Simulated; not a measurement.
# Sr2IF2, a composed functional: a self-consistent calculation at fixed positions

Program: an electronic-structure code (development build), plane waves with its own PAW datasets. The cell is a crystal's, with a point defect. It was generated, and needn't be a real material.

## Input

Lengths are in Å, energies in eV and positions fractional. Keys for the starting density, mixing and convergence are left out.

```yaml
crystal:
  lattice:
    - [4.547366, -0.102597, 0.001336]
    - [-0.102597, 4.552921, 0.049155]
    - [0.002285, 0.084093, 7.889465]
  atoms:
    - { symbol: Sr, position: [0.279519, 0.274984, 0.200081] }
    - { symbol: Sr, position: [0.844027, 0.763996, 0.833199] }
    - { symbol: I, position: [0.260528, 0.296396, 0.66822] }
    - { symbol: F, position: [0.667101, 0.185587, 0.969284] }
    - { symbol: F, position: [0.327096, 0.769181, 0.031225] }
kpoints:
  mp_grid: { grid: [4, 4, 3], shift: [0.5, 0.5, 0.5] }
magnetization:
  spin_polarized: false
scf:
  occupations: { method: methfessel_paxton, width: 0.0102 }
  lower_state_search: "off"
hamiltonian:
  pseudopotentials: { kind: paw }
  xc: { exchange: pbe, correlation: lda }
basis:
  ecutwfc: 420
```

## Result

- Free energy: -16391.4254 eV per cell, -3278.2851 eV per atom (its zero depends on the PAW datasets)
- Energy extrapolated to zero smearing: -16391.4254 eV per cell
- Valence electrons: 51
- k-points at the start of the run: 24
- Spin: not polarised

Electrons near each atom are the smooth valence density's integral over a sphere (radii in Å: Sr 1.40, I 1.40, F 0.96). The spheres may overlap, only waves up to 11 Å⁻¹ are summed, and the values aren't ionic charges.

| Atom | Electrons |
|---|---|
| Sr 1 | 7.93 |
| Sr 2 | 7.97 |
| I 3 | 15.21 |
| F 4 | 6.71 |
| F 5 | 6.69 |

Long-wave Fourier components of the smooth valence density, as its integral over the cell times exp(-iG·r), in electrons:

| h k l | d, Å | Re | Im |
|---|---|---|---|
| 0 0 1 | 7.888 | 12.6 | 12.8 |
| 0 1 0 | 4.549 | -1.01 | -12.3 |
| 1 0 0 | 4.544 | -4.58 | -14.3 |
| 0 1 1 | 3.978 | 6.76 | 6.05 |
| 0 0 2 | 3.944 | -2.79 | -8.93 |
| 1 0 1 | 3.940 | -5.32 | 9.90 |
| 1 0 -1 | 3.935 | -3.07 | 3.43 |
| 0 1 -1 | 3.904 | 3.00 | 8.84 |
| 1 -1 0 | 3.290 | 8.97 | 1.25 |
| 1 1 0 | 3.145 | -10.1 | 9.72 |
| 1 -1 -1 | 3.052 | -12.4 | -8.77 |
| 1 -1 1 | 3.021 | -11.6 | 6.77 |
| 0 1 2 | 3.012 | -6.48 | 10.7 |
| 1 0 2 | 2.981 | -23.6 | 10.1 |

This state isn't known to be the ground state.
